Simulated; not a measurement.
# Pt6Si2Sr2, PBE: a self-consistent calculation at fixed positions

Program: an electronic-structure code (development build), plane waves with its own PAW datasets. The cell is a known structure type with other elements put in, then strained and with its atoms displaced. It was generated, and needn't be a real material.

## Input

Lengths are in Å, energies in eV and positions fractional. Keys for the starting density, mixing and convergence are left out.

```yaml
crystal:
  lattice:
    - [6.090819, 5.4e-05, -0.018679]
    - [5.4e-05, 6.174561, -0.009829]
    - [-0.016358, -0.008608, 5.421548]
  atoms:
    - { symbol: Pt, position: [0.004327, 0.508241, 0.515679] }
    - { symbol: Pt, position: [0.99655, 0.9813, 0.530409] }
    - { symbol: Pt, position: [0.474164, 0.012676, 0.506281] }
    - { symbol: Pt, position: [0.499094, 0.507032, 0.519877] }
    - { symbol: Pt, position: [0.258906, 0.257255, 0.814447] }
    - { symbol: Pt, position: [0.71819, 0.737711, 0.175748] }
    - { symbol: Si, position: [0.263428, 0.252096, 0.282665] }
    - { symbol: Si, position: [0.729126, 0.753392, 0.721959] }
    - { symbol: Sr, position: [0.224738, 0.769695, 0.994726] }
    - { symbol: Sr, position: [0.708506, 0.242488, 0.007406] }
kpoints:
  mp_grid: { grid: [3, 3, 4], shift: [0.0, 0.5, 0.0] }
magnetization:
  spin_polarized: false
scf:
  occupations: { method: fermi_dirac }
  lower_state_search: "off"
hamiltonian:
  pseudopotentials: { kind: paw }
  xc: pbe
basis:
  ecutwfc: 420
```

## Result

- Free energy: -83505.1516 eV per cell, -8350.5152 eV per atom (its zero depends on the PAW datasets)
- Energy extrapolated to zero smearing: -83505.0703 eV per cell
- Valence electrons: 136
- k-points at the start of the run: 19
- Spin: not polarised

Electrons near each atom are the smooth valence density's integral over a sphere (radii in Å: Pt 1.40, Si 1.40, Sr 1.40). The spheres may overlap, only waves up to 11 Å⁻¹ are summed, and the values aren't ionic charges.

| Atom | Electrons |
|---|---|
| Pt 1 | 16.89 |
| Pt 2 | 16.91 |
| Pt 3 | 17.06 |
| Pt 4 | 17.05 |
| Pt 5 | 17.09 |
| Pt 6 | 16.98 |
| Si 7 | 3.65 |
| Si 8 | 3.81 |
| Sr 9 | 8.06 |
| Sr 10 | 8.07 |

Long-wave Fourier components of the smooth valence density, as its integral over the cell times exp(-iG·r), in electrons:

| h k l | d, Å | Re | Im |
|---|---|---|---|
| 0 1 0 | 6.175 | -0.69 | 2.07 |
| 1 0 0 | 6.091 | -5.25 | -3.18 |
| 0 0 1 | 5.421 | -33.6 | 7.24 |
| 1 1 0 | 4.336 | -18.9 | 1.15 |
| 1 -1 0 | 4.336 | 19.7 | -5.86 |
| 0 1 -1 | 4.080 | -19.2 | -1.52 |
| 0 1 1 | 4.067 | 20.3 | -0.49 |
| 1 0 -1 | 4.062 | -23.1 | -0.54 |
| 1 0 1 | 4.037 | 18.9 | 6.30 |
| 1 1 -1 | 3.397 | 5.01 | -1.80 |
| 1 -1 -1 | 3.390 | -1.87 | -0.89 |
| 1 -1 1 | 3.383 | 0.98 | 4.35 |
| 1 1 1 | 3.376 | -3.06 | 1.07 |
| 0 2 0 | 3.087 | 10.2 | -1.23 |

This state isn't known to be the ground state.
